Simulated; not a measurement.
# F12Sb2Ba, a composed functional: a self-consistent calculation at fixed positions

Program: an electronic-structure code (development build), plane waves with its own PAW datasets. The cell is strained, with displaced atoms. It was generated, and needn't be a real material.

## Input

Lengths are in Å, energies in eV and positions fractional. Keys for the starting density, mixing and convergence are left out.

```yaml
crystal:
  lattice:
    - [4.805593, 0.026012, 0.03904]
    - [-2.203028, 4.439425, -0.017333]
    - [-1.464464, -3.155175, 7.568438]
  atoms:
    - { symbol: F, position: [0.303023, 0.865298, 0.515812] }
    - { symbol: Sb, position: [0.896546, 0.602749, 0.396321] }
    - { symbol: Sb, position: [0.563095, 0.256691, 0.890863] }
    - { symbol: F, position: [0.180871, 0.013765, 0.769532] }
    - { symbol: F, position: [0.795686, 0.855627, 0.515008] }
    - { symbol: F, position: [0.485385, 0.499234, 0.023422] }
    - { symbol: F, position: [0.63036, 0.476161, 0.767376] }
    - { symbol: F, position: [0.667997, 0.023983, 0.768473] }
    - { symbol: F, position: [0.004981, 0.390071, 0.274168] }
    - { symbol: F, position: [0.507019, 0.370711, 0.272795] }
    - { symbol: F, position: [0.526012, 0.05645, 0.021775] }
    - { symbol: F, position: [0.948012, 0.832389, 0.273313] }
    - { symbol: F, position: [0.974424, 0.515951, 0.024819] }
    - { symbol: Ba, position: [0.000305, 0.995408, 0.999547] }
    - { symbol: F, position: [0.853674, 0.401926, 0.516112] }
kpoints:
  mp_grid: { grid: [5, 5, 3], shift: [0.5, 0.5, 0.0] }
magnetization:
  spin_polarized: false
scf:
  occupations: { method: fermi_dirac }
  lower_state_search: "off"
hamiltonian:
  pseudopotentials: { kind: paw }
  xc: { exchange: r2scan, correlation: pbesol }
basis:
  ecutwfc: 500
```

## Result

- Free energy: -28712.5356 eV per cell, -1914.1690 eV per atom (its zero depends on the PAW datasets)
- Energy extrapolated to zero smearing: -28712.5356 eV per cell
- Valence electrons: 124
- k-points at the start of the run: 38
- Spin: not polarised

Electrons near each atom are the smooth valence density's integral over a sphere (radii in Å: F 0.96, Sb 1.40, Ba 1.40). The spheres may overlap, only waves up to 11 Å⁻¹ are summed, and the values aren't ionic charges.

| Atom | Electrons |
|---|---|
| F 1 | 7.00 |
| Sb 2 | 19.47 |
| Sb 3 | 19.27 |
| F 4 | 7.12 |
| F 5 | 7.02 |
| F 6 | 7.10 |
| F 7 | 7.04 |
| F 8 | 7.08 |
| F 9 | 7.15 |
| F 10 | 7.07 |
| F 11 | 7.11 |
| F 12 | 7.03 |
| F 13 | 7.00 |
| Ba 14 | 7.75 |
| F 15 | 7.14 |

Long-wave Fourier components of the smooth valence density, as the integral over the cell of the density times exp(-iG·r), in electrons:

| h k l | d, Å | Re | Im |
|---|---|---|---|
| 0 0 1 | 7.580 | 6.72 | -0.66 |
| 0 1 -1 | 4.387 | -4.94 | -39.7 |
| 1 0 -1 | 4.217 | -18.7 | 15.4 |
| 1 -1 0 | 4.134 | -6.05 | -34.9 |
| 0 1 0 | 4.111 | -6.91 | -5.10 |
| 1 0 0 | 4.073 | 2.67 | 23.4 |
| 0 0 2 | 3.790 | 10.0 | 20.5 |
| 1 -1 1 | 3.707 | 4.98 | -1.66 |
| 1 -1 -1 | 3.556 | 3.10 | 1.49 |
| 0 1 -2 | 3.545 | -6.95 | 15.4 |
| 1 0 -2 | 3.390 | 10.5 | 2.07 |
| 1 0 1 | 3.176 | -19.6 | -23.1 |
| 0 1 1 | 3.144 | 10.1 | -1.63 |
| 1 -1 2 | 2.865 | 3.37 | 0.31 |

This state isn't known to be the ground state.
